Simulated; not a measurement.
# MnSbPd2, a composed functional: a self-consistent calculation at fixed positions

Program: an electronic-structure code (development build), plane waves with its own PAW datasets. The cell matches entry 1539371 of the Crystallography Open Database, at 1.004 times its volume per atom.

## Input

Lengths are in Å, energies in eV and positions fractional. Keys for the starting density, mixing and convergence are left out.

```yaml
crystal:
  lattice:
    - [0.0, 3.21384763, 3.21384763]
    - [3.21384763, 0.0, 3.21384763]
    - [3.21384763, 3.21384763, 0.0]
  atoms:
    - { symbol: Mn, position: [0.0, 0.0, 0.0], spin: 4.5 }
    - { symbol: Sb, position: [0.5, 0.5, 0.5] }
    - { symbol: Pd, position: [0.25, 0.25, 0.25], spin: 1.0 }
    - { symbol: Pd, position: [0.75, 0.75, 0.75], spin: 1.0 }
kpoints:
  mp_grid: { grid: [3, 3, 3], shift: [0, 0, 0] }
magnetization:
  spin_polarized: true
scf:
  occupations: { method: fermi_dirac }
hamiltonian:
  pseudopotentials: { kind: paw }
  xc:
    exchange: pbe
    correlation: pbe
    exx: { coeff: 0.208, omega: 0.268 }
basis:
  ecutwfc: 420
```

## Result

The hybrid ran on the mesh above. Its free energy and density were then corrected to a 5×5×5 mesh, by adding the change that a PBE run showed between the two meshes.

- Free energy: -24338.3462 eV per cell, -6084.5866 eV per atom (its zero depends on the PAW datasets)
- Valence electrons: 66
- k-points at the start of the run: 4
- Spin: collinear
- Total spin moment of the cell: about 4.3 μB

Electrons near each atom are the smooth valence density's integral over a sphere (radii in Å: Mn 1.40, Sb 1.40, Pd 1.40). The spheres may overlap, only waves up to 11 Å⁻¹ are summed, and the values aren't ionic charges. The spin moments are the program's own, from other spheres that don't overlap.

| Atom | Electrons | Spin moment, μB |
|---|---|---|
| Mn 1 | 14.04 | 4.38 |
| Sb 2 | 13.20 | -0.03 |
| Pd 3 | 17.46 | 0.09 |
| Pd 4 | 17.46 | 0.09 |

Long-wave Fourier components of the smooth valence density, as its integral over the cell times exp(-iG·r), in electrons:

| h k l | d, Å | Re | Im |
|---|---|---|---|
| 0 0 1 | 3.711 | 1.20 | 0.00 |
| 0 1 0 | 3.711 | 1.20 | 0.00 |
| 1 0 0 | 3.711 | 1.20 | 0.00 |
| 1 1 1 | 3.711 | 1.20 | 0.00 |
| 0 1 1 | 3.214 | -4.58 | 0.00 |
| 1 0 1 | 3.214 | -4.58 | 0.00 |
| 1 1 0 | 3.214 | -4.58 | 0.00 |
| 0 1 -1 | 2.272 | 32.9 | 0.00 |
| 1 0 -1 | 2.272 | 32.9 | 0.00 |
| 1 1 2 | 2.272 | 32.9 | 0.00 |
| 1 2 1 | 2.272 | 32.9 | 0.00 |
| 1 -1 0 | 2.272 | 32.9 | 0.00 |
| 2 1 1 | 2.272 | 32.9 | 0.00 |
| 0 1 2 | 1.938 | 1.69 | 0.00 |

This state isn't known to be the ground state.
